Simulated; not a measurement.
# ILa, r2SCAN: a self-consistent calculation at fixed positions

Program: an electronic-structure code (development build), plane waves with its own PAW datasets. The system is an isolated atom, molecule or cluster in a periodic box.

## Input

Lengths are in Å, energies in eV and positions fractional. Keys for the starting density, mixing and convergence are left out.

```yaml
crystal:
  lattice:
    - [14.570364, 0.0, 0.0]
    - [0.0, 12.256139, 0.0]
    - [0.0, 0.0, 10.102741]
  atoms:
    - { symbol: I, position: [0.492471, 0.098187, 0.622946] }
    - { symbol: La, position: [0.223168, 0.07646, 0.645707] }
kpoints:
  mp_grid: { grid: [1, 1, 1], shift: [0.0, 0.0, 0.0] }
magnetization:
  spin_polarized: false
scf:
  occupations: { method: fermi_dirac }
  lower_state_search: "off"
hamiltonian:
  pseudopotentials: { kind: paw }
  xc: r2scan
basis:
  ecutwfc: 500
```

## Result

- Free energy: -13789.6507 eV per cell, -6894.8253 eV per atom (its zero depends on the PAW datasets)
- Energy extrapolated to zero smearing: -13789.5124 eV per cell
- Valence electrons: 28
- k-points at the start of the run: 1
- Spin: not polarised

Electrons near each atom are the smooth valence density's integral over a sphere (radii in Å: I 1.40, La 1.40). The spheres may overlap, only waves up to 11 Å⁻¹ are summed, and the values aren't ionic charges.

| Atom | Electrons |
|---|---|
| I 1 | 15.02 |
| La 2 | 8.02 |

Long-wave Fourier components of the smooth valence density, as its integral over the cell times exp(-iG·r), in electrons:

| h k l | d, Å | Re | Im |
|---|---|---|---|
| 1 0 0 | 14.570 | -15.4 | -10.7 |
| 0 1 0 | 12.256 | 22.3 | -14.2 |
| 0 0 1 | 10.103 | -17.5 | 18.9 |
| 1 1 0 | 9.379 | -16.7 | 0.00 |
| 1 -1 0 | 9.379 | -7.32 | -17.5 |
| 1 0 1 | 8.302 | 18.1 | -4.13 |
| 1 0 -1 | 8.302 | 3.08 | 16.0 |
| 0 1 1 | 7.796 | -4.36 | 24.1 |
| 0 1 -1 | 7.796 | -23.5 | -6.09 |
| 2 0 0 | 7.285 | 7.40 | -1.30 |
| 1 1 1 | 6.874 | 11.4 | -12.3 |
| 1 1 -1 | 6.874 | 10.5 | 10.0 |
| 1 -1 1 | 6.874 | 17.6 | 6.33 |
| 1 -1 -1 | 6.874 | -6.26 | 15.4 |

This state isn't known to be the ground state.
